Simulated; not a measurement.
# Cu4S6, PBEsol: a self-consistent calculation at fixed positions

Program: an electronic-structure code (development build), plane waves with its own PAW datasets. The cell is a known structure type with other elements put in, at an estimated volume. It was generated, and needn't be a real material.

## Input

Lengths are in Å, energies in eV and positions fractional. Keys for the starting density, mixing and convergence are left out.

```yaml
crystal:
  lattice:
    - [3.172327, 4.384563, 0.0]
    - [3.172327, -4.384563, 0.0]
    - [0.0, 0.0, -6.442376]
  atoms:
    - { symbol: Cu, position: [0.0982, 0.9018, 0.0481] }
    - { symbol: Cu, position: [0.9018, 0.0982, 0.5481] }
    - { symbol: S, position: [0.7883, 0.2117, 0.0] }
    - { symbol: S, position: [0.2117, 0.7883, 0.5] }
    - { symbol: S, position: [0.0736, 0.4014, 0.1727] }
    - { symbol: S, position: [0.9264, 0.5986, 0.6727] }
    - { symbol: S, position: [0.5986, 0.9264, 0.1727] }
    - { symbol: S, position: [0.4014, 0.0736, 0.6727] }
    - { symbol: Cu, position: [0.5777, 0.4223, 0.3295] }
    - { symbol: Cu, position: [0.4223, 0.5777, 0.8295] }
kpoints:
  mp_grid: { grid: [4, 4, 3], shift: [0.5, 0.5, 0.0] }
magnetization:
  spin_polarized: false
scf:
  occupations: { method: fermi_dirac, width: 0.0454 }
  lower_state_search: "off"
hamiltonian:
  pseudopotentials: { kind: paw }
  xc: pbesol
basis:
  ecutwfc: 420
```

## Result

- Free energy: -31657.6781 eV per cell, -3165.7678 eV per atom (its zero depends on the PAW datasets)
- Energy extrapolated to zero smearing: -31657.6700 eV per cell
- Valence electrons: 112
- k-points at the start of the run: 12
- Spin: not polarised

Electrons near each atom are the smooth valence density's integral over a sphere (radii in Å: Cu 1.40, S 1.32). The spheres may overlap, only waves up to 11 Å⁻¹ are summed, and the values aren't ionic charges.

| Atom | Electrons |
|---|---|
| Cu 1 | 18.06 |
| Cu 2 | 18.06 |
| S 3 | 5.94 |
| S 4 | 5.94 |
| S 5 | 5.52 |
| S 6 | 5.52 |
| S 7 | 5.52 |
| S 8 | 5.52 |
| Cu 9 | 18.00 |
| Cu 10 | 18.00 |

Long-wave Fourier components of the smooth valence density, as its integral over the cell times exp(-iG·r), in electrons:

| h k l | d, Å | Re | Im |
|---|---|---|---|
| 0 1 0 | 5.140 | 0.55 | 0.00 |
| 1 0 0 | 5.140 | 0.55 | 0.00 |
| 1 -1 0 | 4.385 | 14.9 | 0.00 |
| 0 1 1 | 4.018 | -8.60 | 17.6 |
| 0 1 -1 | 4.018 | 8.60 | 17.6 |
| 1 0 1 | 4.018 | 8.60 | -17.6 |
| 1 0 -1 | 4.018 | -8.60 | -17.6 |
| 1 -1 1 | 3.625 | -21.2 | -7.20 |
| 1 -1 -1 | 3.625 | 21.2 | -7.20 |
| 0 0 2 | 3.221 | 7.67 | -1.29 |
| 1 1 0 | 3.172 | 54.0 | 0.00 |
| 0 1 2 | 2.729 | 32.6 | -33.7 |
| 0 1 -2 | 2.729 | 32.6 | 33.7 |
| 1 0 2 | 2.729 | 32.6 | -33.7 |

This state isn't known to be the ground state.
